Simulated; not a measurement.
# SrY2Bi2, a composed functional: a self-consistent calculation at fixed positions

Program: an electronic-structure code (development build), plane waves with its own PAW datasets. The cell is a known structure type with other elements put in, then strained and with its atoms displaced. It was generated, and needn't be a real material.

## Input

Lengths are in Å, energies in eV and positions fractional. Keys for the starting density, mixing and convergence are left out.

```yaml
crystal:
  lattice:
    - [2.459102, 4.237681, -0.015103]
    - [-2.436365, 4.224554, -0.036288]
    - [0.03519, -0.049285, 8.043993]
  atoms:
    - { symbol: Sr, position: [0.015936, 0.955875, 0.02178] }
    - { symbol: "Y", position: [0.387051, 0.235027, 0.610712] }
    - { symbol: "Y", position: [0.707404, 0.627309, 0.367148] }
    - { symbol: Bi, position: [0.258226, 0.361102, 0.205669] }
    - { symbol: Bi, position: [0.651956, 0.633226, 0.684027] }
kpoints:
  mp_grid: { grid: [4, 4, 3], shift: [0.0, 0.5, 0.5] }
magnetization:
  spin_polarized: false
scf:
  occupations: { method: fermi_dirac }
  lower_state_search: "off"
hamiltonian:
  pseudopotentials: { kind: paw }
  xc: { exchange: { b88: 0.2, rpbe: 0.8 }, correlation: pbe }
basis:
  ecutwfc: 420
```

## Result

- Free energy: -36101.4667 eV per cell, -7220.2933 eV per atom (its zero depends on the PAW datasets)
- Energy extrapolated to zero smearing: -36101.3803 eV per cell
- Valence electrons: 62
- k-points at the start of the run: 24
- Spin: not polarised

Electrons near each atom are the smooth valence density's integral over a sphere (radii in Å: Sr 1.40, Y 1.40, Bi 1.40). The spheres may overlap, only waves up to 11 Å⁻¹ are summed, and the values aren't ionic charges.

| Atom | Electrons |
|---|---|
| Sr 1 | 8.07 |
| Y 2 | 9.07 |
| Y 3 | 9.17 |
| Bi 4 | 13.18 |
| Bi 5 | 13.32 |

Long-wave Fourier components of the smooth valence density, as its integral over the cell times exp(-iG·r), in electrons:

| h k l | d, Å | Re | Im |
|---|---|---|---|
| 0 0 1 | 8.043 | -7.11 | -2.85 |
| 1 0 0 | 4.247 | -7.77 | -0.26 |
| 1 1 0 | 4.231 | -12.7 | -3.26 |
| 0 1 0 | 4.227 | -12.2 | -0.47 |
| 0 0 2 | 4.022 | -9.16 | -14.7 |
| 1 1 -1 | 3.763 | 2.10 | 3.42 |
| 0 1 -1 | 3.763 | 15.0 | -4.70 |
| 1 0 1 | 3.758 | 3.35 | -15.0 |
| 1 0 -1 | 3.754 | 22.2 | -0.02 |
| 1 1 1 | 3.726 | 18.5 | 10.5 |
| 0 1 1 | 3.721 | 2.85 | 1.43 |
| 0 1 -2 | 2.934 | 19.6 | -0.19 |
| 1 1 -2 | 2.933 | 4.46 | -1.66 |
| 1 0 2 | 2.922 | -0.72 | 5.62 |

This state isn't known to be the ground state.
